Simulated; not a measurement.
# Ag2Ge2Li, PBEsol: a self-consistent calculation at fixed positions

Program: an electronic-structure code (development build), plane waves with its own PAW datasets. The cell is a known structure type with other elements put in, at an estimated volume. It was generated, and needn't be a real material.

## Input

Lengths are in Å, energies in eV and positions fractional. Keys for the starting density, mixing and convergence are left out.

```yaml
crystal:
  lattice:
    - [0.0, 4.139304, 0.0]
    - [4.139304, 0.0, 0.0]
    - [2.069652, 2.069652, -5.224318]
  atoms:
    - { symbol: Ag, position: [0.75, 0.25, 0.5] }
    - { symbol: Ag, position: [0.25, 0.75, 0.5] }
    - { symbol: Ge, position: [0.389, 0.389, 0.222] }
    - { symbol: Ge, position: [0.611, 0.611, 0.778] }
    - { symbol: Li, position: [0.0, 0.0, 0.0] }
kpoints:
  mp_grid: { grid: [5, 5, 4], shift: [0.0, 0.0, 0.0] }
magnetization:
  spin_polarized: false
scf:
  occupations: { method: fermi_dirac }
  lower_state_search: "off"
hamiltonian:
  pseudopotentials: { kind: paw }
  xc: pbesol
basis:
  ecutwfc: 420
```

## Result

- Free energy: -23754.3074 eV per cell, -4750.8615 eV per atom (its zero depends on the PAW datasets)
- Energy extrapolated to zero smearing: -23754.2718 eV per cell
- Valence electrons: 69
- k-points at the start of the run: 33
- Spin: not polarised

Electrons near each atom are the smooth valence density's integral over a sphere (radii in Å: Ag 1.40, Ge 1.40, Li 1.40). The spheres may overlap, only waves up to 11 Å⁻¹ are summed, and the values aren't ionic charges.

| Atom | Electrons |
|---|---|
| Ag 1 | 18.39 |
| Ag 2 | 18.39 |
| Ge 3 | 13.23 |
| Ge 4 | 13.23 |
| Li 5 | 2.47 |

Long-wave Fourier components of the smooth valence density, as its integral over the cell times exp(-iG·r), in electrons:

| h k l | d, Å | Re | Im |
|---|---|---|---|
| 0 0 1 | 5.224 | -26.2 | 0.00 |
| 0 1 0 | 3.848 | -14.7 | 0.00 |
| 0 1 1 | 3.848 | -14.7 | 0.00 |
| 1 0 0 | 3.848 | -14.7 | 0.00 |
| 1 0 1 | 3.848 | -14.7 | 0.00 |
| 1 1 1 | 2.927 | -3.92 | 0.00 |
| 1 -1 0 | 2.927 | -3.93 | 0.00 |
| 0 1 2 | 2.665 | 10.6 | 0.00 |
| 0 1 -1 | 2.665 | 10.6 | 0.00 |
| 1 0 2 | 2.665 | 10.6 | 0.00 |
| 1 0 -1 | 2.665 | 10.6 | 0.00 |
| 0 0 2 | 2.612 | 7.50 | 0.00 |
| 1 1 0 | 2.554 | 26.7 | 0.00 |
| 1 1 2 | 2.554 | 26.7 | 0.00 |

This state isn't known to be the ground state.
